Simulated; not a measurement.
# AsB2, a composed functional: a self-consistent calculation at fixed positions

Program: an electronic-structure code (development build), plane waves with its own PAW datasets. The cell is a known structure type with other elements put in, at an estimated volume. It was generated, and needn't be a real material.

## Input

Lengths are in Å, energies in eV and positions fractional. Keys for the starting density, mixing and convergence are left out.

```yaml
crystal:
  lattice:
    - [1.520888, 2.634254, 0.0]
    - [-1.520888, 2.634254, 0.0]
    - [0.0, 0.0, 3.730479]
  atoms:
    - { symbol: As, position: [0.0, 0.0, 0.0] }
    - { symbol: B, position: [0.3333, 0.3334, 0.5] }
    - { symbol: B, position: [0.6666, 0.6667, 0.5] }
kpoints:
  mp_grid: { grid: [7, 7, 5], shift: [0.0, 0.0, 0.0] }
magnetization:
  spin_polarized: false
scf:
  occupations: { method: fermi_dirac }
  lower_state_search: "off"
hamiltonian:
  pseudopotentials: { kind: paw }
  xc: { exchange: r2scan, correlation: pbesol }
basis:
  ecutwfc: 500
```

## Result

- Free energy: -5181.7120 eV per cell, -1727.2373 eV per atom (its zero depends on the PAW datasets)
- Energy extrapolated to zero smearing: -5181.6908 eV per cell
- Valence electrons: 21
- k-points at the start of the run: 48
- Spin: not polarised

Electrons near each atom are the smooth valence density's integral over a sphere (radii in Å: As 1.40, B 1.15). The spheres may overlap, only waves up to 11 Å⁻¹ are summed, and the values aren't ionic charges.

| Atom | Electrons |
|---|---|
| As 1 | 14.03 |
| B 2 | 3.19 |
| B 3 | 3.19 |

Long-wave Fourier components of the smooth valence density, as its integral over the cell times exp(-iG·r), in electrons:

| h k l | d, Å | Re | Im |
|---|---|---|---|
| 0 0 1 | 3.731 | 7.57 | 0.00 |
| 0 1 0 | 2.634 | 7.99 | 0.00 |
| 1 0 0 | 2.634 | 7.99 | 0.00 |
| 1 1 0 | 2.634 | 7.99 | 0.00 |
| 0 1 1 | 2.152 | 8.36 | 0.00 |
| 0 1 -1 | 2.152 | 8.36 | 0.00 |
| 1 0 1 | 2.152 | 8.36 | 0.00 |
| 1 0 -1 | 2.152 | 8.36 | 0.00 |
| 1 1 1 | 2.152 | 8.36 | 0.00 |
| 1 1 -1 | 2.152 | 8.36 | 0.00 |
| 0 0 2 | 1.865 | 7.64 | 0.00 |
| 0 1 2 | 1.522 | 5.07 | 0.00 |
| 0 1 -2 | 1.522 | 5.07 | 0.00 |
| 1 0 2 | 1.522 | 5.07 | 0.00 |

This state isn't known to be the ground state.
